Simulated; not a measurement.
# Mo3Sb, PBE: a self-consistent calculation at fixed positions

Program: an electronic-structure code (development build), plane waves with its own PAW datasets. The cell is a known structure type with other elements put in, at an estimated volume. It was generated, and needn't be a real material.

## Input

Lengths are in Å, energies in eV and positions fractional. Keys for the starting density, mixing and convergence are left out.

```yaml
crystal:
  lattice:
    - [4.11656437, 0.0, 0.0]
    - [0.0, 4.11656437, 0.0]
    - [0.0, 0.0, 4.11656437]
  atoms:
    - { symbol: Mo, position: [0.0, 0.5, 0.5], spin: 2, spin_axis: [0.0, 0.0, 1.0] }
    - { symbol: Mo, position: [0.5, 0.0, 0.5], spin: 2, spin_axis: [0.0, 0.0, 1.0] }
    - { symbol: Mo, position: [0.5, 0.5, 0.0], spin: 2, spin_axis: [0.0, 0.0, 1.0] }
    - { symbol: Sb, position: [0.0, 0.0, 0.0] }
kpoints:
  mp_grid: { grid: [5, 5, 5], shift: [0.5, 0.5, 0.5] }
magnetization:
  noncollinear: true
  spin_orbit: false
scf:
  occupations: { method: fermi_dirac }
hamiltonian:
  pseudopotentials: { kind: paw }
  xc: pbe
basis:
  ecutwfc: 420
```

## Result

- Free energy: -21350.9152 eV per cell, -5337.7288 eV per atom (its zero depends on the PAW datasets)
- Energy extrapolated to zero smearing: -21350.8222 eV per cell
- Valence electrons: 57
- k-points at the start of the run: 10
- Spin: spinor wavefunctions, with every site's spin moment under 0.01 μB

Electrons near each atom are the smooth valence density's integral over a sphere (radii in Å: Mo 1.40, Sb 1.40). The spheres may overlap, only waves up to 11 Å⁻¹ are summed, and the values aren't ionic charges.

| Atom | Electrons |
|---|---|
| Mo 1 | 12.66 |
| Mo 2 | 12.66 |
| Mo 3 | 12.66 |
| Sb 4 | 13.39 |

Long-wave Fourier components of the smooth valence density, as its integral over the cell times exp(-iG·r), in electrons:

| h k l | d, Å | Re | Im |
|---|---|---|---|
| 0 0 1 | 4.117 | 0.90 | 0.00 |
| 0 1 0 | 4.117 | 0.90 | 0.00 |
| 1 0 0 | 4.117 | 0.90 | 0.00 |
| 0 1 1 | 2.911 | 1.21 | 0.00 |
| 0 1 -1 | 2.911 | 1.21 | 0.00 |
| 1 0 1 | 2.911 | 1.21 | 0.00 |
| 1 0 -1 | 2.911 | 1.21 | 0.00 |
| 1 1 0 | 2.911 | 1.21 | 0.00 |
| 1 -1 0 | 2.911 | 1.21 | 0.00 |
| 1 1 1 | 2.377 | 24.3 | 0.00 |
| 1 1 -1 | 2.377 | 24.3 | 0.00 |
| 1 -1 1 | 2.377 | 24.3 | 0.00 |
| 1 -1 -1 | 2.377 | 24.3 | 0.00 |
| 0 0 2 | 2.058 | 19.7 | 0.00 |

This state isn't known to be the ground state.
